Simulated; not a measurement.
# Cl4Au, a composed functional: a self-consistent calculation at fixed positions

Program: an electronic-structure code (development build), plane waves with its own PAW datasets. The cell is a known structure type with other elements put in, at an estimated volume. It was generated, and needn't be a real material.

## Input

Lengths are in Å, energies in eV and positions fractional. Keys for the starting density, mixing and convergence are left out.

```yaml
crystal:
  lattice:
    - [4.054738, 4.257756, 0.0]
    - [4.054738, -4.257756, 0.0]
    - [0.0, 0.0, -3.641031]
  atoms:
    - { symbol: Cl, position: [0.1894, 0.8106, 0.5] }
    - { symbol: Cl, position: [0.8106, 0.1894, 0.5] }
    - { symbol: Au, position: [0.0, 0.0, 0.0] }
    - { symbol: Cl, position: [0.2852, 0.2852, 0.0] }
    - { symbol: Cl, position: [0.7148, 0.7148, 0.0] }
kpoints:
  mp_grid: { grid: [2, 2, 3], shift: [0, 0, 0] }
magnetization:
  spin_polarized: false
scf:
  occupations: { method: fermi_dirac }
hamiltonian:
  pseudopotentials: { kind: paw }
  xc:
    exchange: pbe
    correlation: pbe
    exx: { coeff: 0.29, omega: 0.127 }
basis:
  ecutwfc: 420
```

## Result

The hybrid ran on the mesh above. Its free energy and density were then corrected to a 3×3×5 mesh, by adding the change that a PBE run showed between the two meshes.

- Free energy: -17473.0756 eV per cell, -3494.6151 eV per atom (its zero depends on the PAW datasets)
- Valence electrons: 47
- k-points at the start of the run: 6
- Spin: not polarised

Electrons near each atom are the smooth valence density's integral over a sphere (radii in Å: Cl 1.28, Au 1.40). The spheres may overlap, only waves up to 11 Å⁻¹ are summed, and the values aren't ionic charges.

| Atom | Electrons |
|---|---|
| Cl 1 | 6.16 |
| Cl 2 | 6.16 |
| Au 3 | 17.95 |
| Cl 4 | 6.19 |
| Cl 5 | 6.19 |

Long-wave Fourier components of the smooth valence density, as its integral over the cell times exp(-iG·r), in electrons:

| h k l | d, Å | Re | Im |
|---|---|---|---|
| 0 1 0 | 5.873 | 18.1 | 0.00 |
| 1 0 0 | 5.873 | 18.1 | 0.00 |
| 1 -1 0 | 4.258 | 17.3 | 0.00 |
| 1 1 0 | 4.055 | 14.5 | 0.00 |
| 0 0 1 | 3.641 | 13.2 | 0.00 |
| 0 1 1 | 3.095 | 7.63 | 0.00 |
| 0 1 -1 | 3.095 | 7.63 | 0.00 |
| 1 0 1 | 3.095 | 7.63 | 0.00 |
| 1 0 -1 | 3.095 | 7.63 | 0.00 |
| 0 2 0 | 2.936 | 0.48 | 0.00 |
| 2 0 0 | 2.936 | 0.48 | 0.00 |
| 1 -1 1 | 2.767 | 21.1 | 0.00 |
| 1 -1 -1 | 2.767 | 21.1 | 0.00 |
| 1 1 1 | 2.709 | -0.76 | 0.00 |

This state isn't known to be the ground state.
